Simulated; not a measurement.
# Ta4O10, a composed functional: a self-consistent calculation at fixed positions

Program: an electronic-structure code (development build), plane waves with its own PAW datasets. The cell is strained, with displaced atoms. It was generated, and needn't be a real material.

## Input

Lengths are in Å, energies in eV and positions fractional. Keys for the starting density, mixing and convergence are left out.

```yaml
crystal:
  lattice:
    - [6.49983064, 2.47882004, 0.02099856]
    - [6.48540823, -2.44082945, 0.00443842]
    - [1.37259003, -0.01423104, -5.45418579]
  atoms:
    - { symbol: Ta, position: [0.3872363, 0.89355071, 0.74498843] }
    - { symbol: Ta, position: [0.10647766, 0.61937818, 0.75178271] }
    - { symbol: Ta, position: [0.59702491, 0.12276258, 0.25931] }
    - { symbol: Ta, position: [0.89626559, 0.38123632, 0.23547109] }
    - { symbol: O, position: [0.09679689, 0.90256482, 0.75962978] }
    - { symbol: O, position: [0.89995969, 0.09971083, 0.24066754] }
    - { symbol: O, position: [0.43670758, 0.33715895, 0.01341465] }
    - { symbol: O, position: [0.67822362, 0.55328407, 0.49805435] }
    - { symbol: O, position: [0.54461924, 0.67142813, 0.98094317] }
    - { symbol: O, position: [0.33126637, 0.44834749, 0.5225072] }
    - { symbol: O, position: [0.71092987, 0.87929896, 0.6485459] }
    - { symbol: O, position: [0.13546309, 0.26845206, 0.85326658] }
    - { symbol: O, position: [0.26703159, 0.13354815, 0.35550921] }
    - { symbol: O, position: [0.86170464, 0.72953816, 0.15092017] }
kpoints:
  mp_grid: { grid: [4, 4, 4], shift: [0.0, 0.5, 0.5] }
magnetization:
  spin_polarized: false
scf:
  occupations: { method: fermi_dirac }
  lower_state_search: "off"
hamiltonian:
  pseudopotentials: { kind: paw }
  xc: { exchange: { rpw86: 0.18, b88: 0.82 }, correlation: pbe }
basis:
  ecutwfc: 420
```

## Result

- Free energy: -45605.1477 eV per cell, -3257.5105 eV per atom (its zero depends on the PAW datasets)
- Energy extrapolated to zero smearing: -45605.1477 eV per cell
- Valence electrons: 112
- k-points at the start of the run: 32
- Spin: not polarised

Electrons near each atom are the smooth valence density's integral over a sphere (radii in Å: Ta 1.40, O 0.95). The spheres may overlap, only waves up to 11 Å⁻¹ are summed, and the values aren't ionic charges.

| Atom | Electrons |
|---|---|
| Ta 1 | 12.74 |
| Ta 2 | 12.56 |
| Ta 3 | 12.37 |
| Ta 4 | 12.08 |
| O 5 | 5.79 |
| O 6 | 5.78 |
| O 7 | 6.01 |
| O 8 | 5.86 |
| O 9 | 6.07 |
| O 10 | 6.07 |
| O 11 | 5.77 |
| O 12 | 5.79 |
| O 13 | 5.79 |
| O 14 | 5.74 |

Long-wave Fourier components of the smooth valence density, as its integral over the cell times exp(-iG·r), in electrons:

| h k l | d, Å | Re | Im |
|---|---|---|---|
| 1 1 0 | 6.299 | -11.2 | -0.39 |
| 0 0 1 | 5.457 | 0.64 | 1.01 |
| 1 1 1 | 4.730 | 1.24 | -0.34 |
| 1 0 0 | 4.594 | -1.08 | -1.21 |
| 0 1 0 | 4.571 | -0.12 | -0.79 |
| 1 1 -1 | 3.704 | 0.78 | -0.79 |
| 0 1 1 | 3.679 | -25.9 | 0.19 |
| 1 0 1 | 3.666 | 25.2 | -0.98 |
| 1 0 -1 | 3.380 | -20.3 | 0.21 |
| 0 1 -1 | 3.352 | 22.3 | -0.28 |
| 2 1 0 | 3.206 | 4.15 | -1.23 |
| 1 2 0 | 3.183 | 2.29 | -0.32 |
| 2 2 0 | 3.150 | -26.4 | 0.74 |
| 2 2 1 | 3.068 | -0.04 | -1.55 |

This state isn't known to be the ground state.
